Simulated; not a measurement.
# Sr3As3Na3, r2SCAN: a self-consistent calculation at fixed positions

Program: an electronic-structure code (development build), plane waves with its own PAW datasets. The cell is strained, with displaced atoms. It was generated, and needn't be a real material.

## Input

Lengths are in Å, energies in eV and positions fractional. Keys for the starting density, mixing and convergence are left out.

```yaml
crystal:
  lattice:
    - [3.846642, 6.85244, -0.069024]
    - [-4.02102, 6.953118, -0.031576]
    - [-0.021931, -0.034015, 4.671352]
  atoms:
    - { symbol: Sr, position: [0.586085, 0.432273, 0.545562] }
    - { symbol: Sr, position: [0.432377, 0.96215, 0.446811] }
    - { symbol: Sr, position: [0.016457, 0.590124, 0.528652] }
    - { symbol: As, position: [0.998848, 0.004239, 0.474432] }
    - { symbol: As, position: [0.303426, 0.377554, 0.04851] }
    - { symbol: As, position: [0.709228, 0.623244, 0.977606] }
    - { symbol: Na, position: [0.279416, 0.719619, 0.96798] }
    - { symbol: Na, position: [0.726081, 0.000977, 0.033376] }
    - { symbol: Na, position: [0.991562, 0.270119, 0.995686] }
kpoints:
  mp_grid: { grid: [3, 3, 4], shift: [0.5, 0.5, 0.5] }
magnetization:
  spin_polarized: false
scf:
  occupations: { method: gaussian, width: 0.0269 }
  lower_state_search: "off"
hamiltonian:
  pseudopotentials: { kind: paw }
  xc: r2scan
basis:
  ecutwfc: 500
```

## Result

- Free energy: -29733.1279 eV per cell, -3303.6809 eV per atom (its zero depends on the PAW datasets)
- Energy extrapolated to zero smearing: -29733.1279 eV per cell
- Valence electrons: 102
- k-points at the start of the run: 18
- Spin: not polarised

Electrons near each atom are the smooth valence density's integral over a sphere (radii in Å: Sr 1.40, As 1.40, Na 1.40). The spheres may overlap, only waves up to 11 Å⁻¹ are summed, and the values aren't ionic charges.

| Atom | Electrons |
|---|---|
| Sr 1 | 8.02 |
| Sr 2 | 7.97 |
| Sr 3 | 8.05 |
| As 4 | 13.99 |
| As 5 | 14.09 |
| As 6 | 14.15 |
| Na 7 | 8.39 |
| Na 8 | 8.29 |
| Na 9 | 8.40 |

Long-wave Fourier components of the smooth valence density, as the integral over the cell of the density times exp(-iG·r), in electrons:

| h k l | d, Å | Re | Im |
|---|---|---|---|
| 0 1 0 | 6.910 | -6.91 | 2.47 |
| 1 1 0 | 6.901 | 2.95 | -0.59 |
| 1 0 0 | 6.760 | 5.06 | 0.88 |
| 0 0 1 | 4.671 | 15.4 | -3.03 |
| 1 2 0 | 4.016 | 17.6 | 1.92 |
| 1 -1 0 | 3.933 | 15.8 | 7.94 |
| 2 1 0 | 3.928 | 20.5 | -5.51 |
| 1 1 -1 | 3.895 | -18.0 | -2.24 |
| 0 1 1 | 3.872 | -22.9 | -8.35 |
| 1 0 -1 | 3.871 | -5.72 | 0.58 |
| 0 1 -1 | 3.868 | -14.1 | 4.94 |
| 1 1 1 | 3.842 | -8.49 | 3.34 |
| 1 0 1 | 3.815 | -12.8 | 1.39 |
| 0 2 0 | 3.455 | 15.9 | 0.08 |

This state isn't known to be the ground state.
